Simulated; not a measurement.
# RbF3Ta, HSE06 with spin-orbit coupling: a self-consistent calculation at fixed positions

Program: an electronic-structure code (development build), plane waves with its own PAW datasets. The cell is a known structure type with other elements put in, at an estimated volume. It was generated, and needn't be a real material.

## Input

Lengths are in Å, energies in eV and positions fractional. Keys for the starting density, mixing and convergence are left out.

```yaml
crystal:
  lattice:
    - [4.207859, 0.0, 0.0]
    - [0.0, 4.207859, 0.0]
    - [0.0, 0.0, 4.207859]
  atoms:
    - { symbol: Rb, position: [0.5, 0.5, 0.5] }
    - { symbol: F, position: [0.5, 0.0, 0.0] }
    - { symbol: F, position: [0.0, 0.5, 0.0] }
    - { symbol: F, position: [0.0, 0.0, 0.5] }
    - { symbol: Ta, position: [0.0, 0.0, 0.0] }
kpoints:
  mp_grid: { grid: [3, 3, 3], shift: [0, 0, 0] }
magnetization:
  noncollinear: true
  spin_orbit: true
scf:
  occupations: { method: fermi_dirac }
hamiltonian:
  pseudopotentials: { kind: paw_fr }
  xc: hse06
basis:
  ecutwfc: 420
```

## Result

The hybrid ran on the mesh above. Its free energy and density were then corrected to a 4×4×4 mesh, by adding the change that a PBE run showed between the two meshes.

- Free energy: -15631.4446 eV per cell, -3126.2889 eV per atom (its zero depends on the PAW datasets)
- Valence electrons: 43
- k-points at the start of the run: 4
- Spin: spinor wavefunctions, with every site's spin moment under 0.01 μB

Electrons near each atom are the smooth valence density's integral over a sphere (radii in Å: Rb 1.40, F 0.96, Ta 1.40). The spheres may overlap, only waves up to 11 Å⁻¹ are summed, and the values aren't ionic charges.

| Atom | Electrons |
|---|---|
| Rb 1 | 7.50 |
| F 2 | 6.80 |
| F 3 | 6.80 |
| F 4 | 6.80 |
| Ta 5 | 11.51 |

Long-wave Fourier components of the smooth valence density, as its integral over the cell times exp(-iG·r), in electrons:

| h k l | d, Å | Re | Im |
|---|---|---|---|
| 0 0 1 | 4.208 | 9.32 | 0.00 |
| 0 1 0 | 4.208 | 9.32 | 0.00 |
| 1 0 0 | 4.208 | 9.32 | 0.00 |
| 0 1 1 | 2.975 | 5.24 | 0.00 |
| 0 1 -1 | 2.975 | 5.24 | 0.00 |
| 1 0 1 | 2.975 | 5.24 | 0.00 |
| 1 0 -1 | 2.975 | 5.24 | 0.00 |
| 1 1 0 | 2.975 | 5.24 | 0.00 |
| 1 -1 0 | 2.975 | 5.24 | 0.00 |
| 1 1 1 | 2.429 | -12.3 | 0.00 |
| 1 1 -1 | 2.429 | -12.3 | 0.00 |
| 1 -1 1 | 2.429 | -12.3 | 0.00 |
| 1 -1 -1 | 2.429 | -12.3 | 0.00 |
| 0 0 2 | 2.104 | 18.6 | 0.00 |

A later search on this cell and these settings reached a state 234 meV per atom lower, so the state above isn't the ground state.
